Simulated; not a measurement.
# V2F6, r2SCAN: a self-consistent calculation at fixed positions

Program: an electronic-structure code (development build), plane waves with its own PAW datasets. The cell is a known structure type with other elements put in, at an estimated volume. It was generated, and needn't be a real material.

## Input

Lengths are in Å, energies in eV and positions fractional. Keys for the starting density, mixing and convergence are left out.

```yaml
crystal:
  lattice:
    - [2.48131013, 4.29775378, 0.0]
    - [-2.48131013, 4.29775378, 0.0]
    - [0.0, -2.86516885, 4.18058557]
  atoms:
    - { symbol: V, position: [0.0, 0.0, 0.0] }
    - { symbol: F, position: [0.1752, 0.3241, 0.249] }
    - { symbol: F, position: [0.7497, 0.1752, 0.249] }
    - { symbol: F, position: [0.3241, 0.7497, 0.249] }
    - { symbol: F, position: [0.8248, 0.6759, 0.751] }
    - { symbol: F, position: [0.2503, 0.8248, 0.751] }
    - { symbol: F, position: [0.6759, 0.2503, 0.751] }
    - { symbol: V, position: [0.5, 0.5, 0.5] }
kpoints:
  mp_grid: { grid: [5, 5, 4], shift: [0.5, 0.5, 0.5] }
magnetization:
  spin_polarized: false
scf:
  occupations: { method: fermi_dirac, width: 0.012 }
  lower_state_search: "off"
hamiltonian:
  pseudopotentials: { kind: paw }
  xc: r2scan
basis:
  ecutwfc: 500
```

## Result

- Free energy: -10697.8476 eV per cell, -1337.2310 eV per atom (its zero depends on the PAW datasets)
- Energy extrapolated to zero smearing: -10697.8456 eV per cell
- Valence electrons: 68
- k-points at the start of the run: 50
- Spin: not polarised

Electrons near each atom are the smooth valence density's integral over a sphere (radii in Å: V 1.40, F 0.96). The spheres may overlap, only waves up to 11 Å⁻¹ are summed, and the values aren't ionic charges.

| Atom | Electrons |
|---|---|
| V 1 | 14.54 |
| F 2 | 6.87 |
| F 3 | 6.87 |
| F 4 | 6.87 |
| F 5 | 6.87 |
| F 6 | 6.87 |
| F 7 | 6.87 |
| V 8 | 14.46 |

Long-wave Fourier components of the smooth valence density, as its integral over the cell times exp(-iG·r), in electrons:

| h k l | d, Å | Re | Im |
|---|---|---|---|
| 0 0 1 | 4.181 | 0.23 | 0.00 |
| 0 1 0 | 4.066 | 0.03 | 0.00 |
| 1 0 0 | 4.066 | 0.02 | 0.00 |
| 1 1 -1 | 4.066 | 0.02 | 0.00 |
| 0 1 -1 | 3.545 | 27.4 | 0.00 |
| 1 0 -1 | 3.545 | 27.4 | 0.00 |
| 1 1 0 | 3.545 | 27.5 | 0.00 |
| 0 1 1 | 2.533 | 6.75 | 0.00 |
| 1 0 1 | 2.533 | 6.74 | 0.00 |
| 1 1 -2 | 2.533 | 6.73 | 0.00 |
| 1 -1 0 | 2.481 | 2.67 | 0.00 |
| 1 2 -1 | 2.481 | 2.69 | 0.00 |
| 2 1 -1 | 2.481 | 2.69 | 0.00 |
| 0 1 -2 | 2.166 | 0.07 | 0.00 |

This state isn't known to be the ground state.
